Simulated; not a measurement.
# S4Li2Ni2, r2SCAN: a self-consistent calculation at fixed positions

Program: an electronic-structure code (development build), plane waves with its own PAW datasets. The cell is a known structure type with other elements put in, at an estimated volume. It was generated, and needn't be a real material.

## Input

Lengths are in Å, energies in eV and positions fractional. Keys for the starting density, mixing and convergence are left out.

```yaml
crystal:
  lattice:
    - [1.60776376, 2.78472892, 0.0]
    - [-1.60776376, 2.78472892, 0.0]
    - [0.0, 0.0, 12.45281195]
  atoms:
    - { symbol: S, position: [0.3333, 0.3334, 0.128] }
    - { symbol: S, position: [0.6666, 0.6667, 0.628] }
    - { symbol: S, position: [0.3333, 0.3334, 0.372] }
    - { symbol: S, position: [0.6667, 0.6667, 0.872] }
    - { symbol: Li, position: [0.0, 0.0, 0.0] }
    - { symbol: Li, position: [0.0, 0.0, 0.5] }
    - { symbol: Ni, position: [0.0, 0.0, 0.25], spin: 2.0 }
    - { symbol: Ni, position: [0.0, 0.0, 0.75], spin: 2.0 }
kpoints:
  mp_grid: { grid: [6, 6, 2], shift: [0.0, 0.0, 0.0] }
magnetization:
  spin_polarized: true
scf:
  occupations: { method: methfessel_paxton, width: 0.225 }
hamiltonian:
  pseudopotentials: { kind: paw }
  xc: r2scan
basis:
  ecutwfc: 500
```

## Result

- Free energy: -15728.0659 eV per cell, -1966.0082 eV per atom (its zero depends on the PAW datasets)
- Energy extrapolated to zero smearing: -15728.0628 eV per cell
- Valence electrons: 66
- k-points at the start of the run: 26
- Spin: collinear
- Total spin moment of the cell: about 0.0 μB

Electrons near each atom are the smooth valence density's integral over a sphere (radii in Å: S 1.32, Li 1.40, Ni 1.38). The spheres may overlap, only waves up to 11 Å⁻¹ are summed, and the values aren't ionic charges. The spin moments are the program's own, from other spheres that don't overlap.

| Atom | Electrons | Spin moment, μB |
|---|---|---|
| S 1 | 5.36 | 0.13 |
| S 2 | 5.36 | -0.13 |
| S 3 | 5.36 | 0.13 |
| S 4 | 5.36 | -0.13 |
| Li 5 | 3.11 | 0.00 |
| Li 6 | 3.11 | 0.00 |
| Ni 7 | 17.62 | 1.11 |
| Ni 8 | 17.62 | -1.11 |

Long-wave Fourier components of the smooth valence density, as its integral over the cell times exp(-iG·r), in electrons:

| h k l | d, Å | Re | Im |
|---|---|---|---|
| 0 0 2 | 6.226 | -28.9 | 0.00 |
| 0 0 4 | 3.113 | 20.3 | 0.00 |
| 1 0 0 | 2.785 | 25.1 | 0.00 |
| 1 1 0 | 2.785 | 25.1 | 0.00 |
| 0 1 0 | 2.785 | 25.1 | 0.00 |
| 1 0 1 | 2.718 | -5.41 | 0.00 |
| 1 0 -1 | 2.718 | 5.41 | 0.00 |
| 1 1 1 | 2.718 | 5.41 | 0.00 |
| 1 1 -1 | 2.718 | -5.41 | 0.00 |
| 0 1 1 | 2.718 | -5.41 | 0.00 |
| 0 1 -1 | 2.718 | 5.41 | 0.00 |
| 1 0 2 | 2.542 | -21.3 | 0.00 |
| 1 0 -2 | 2.542 | -21.3 | 0.00 |
| 1 1 2 | 2.542 | -21.3 | 0.00 |

This state isn't known to be the ground state.
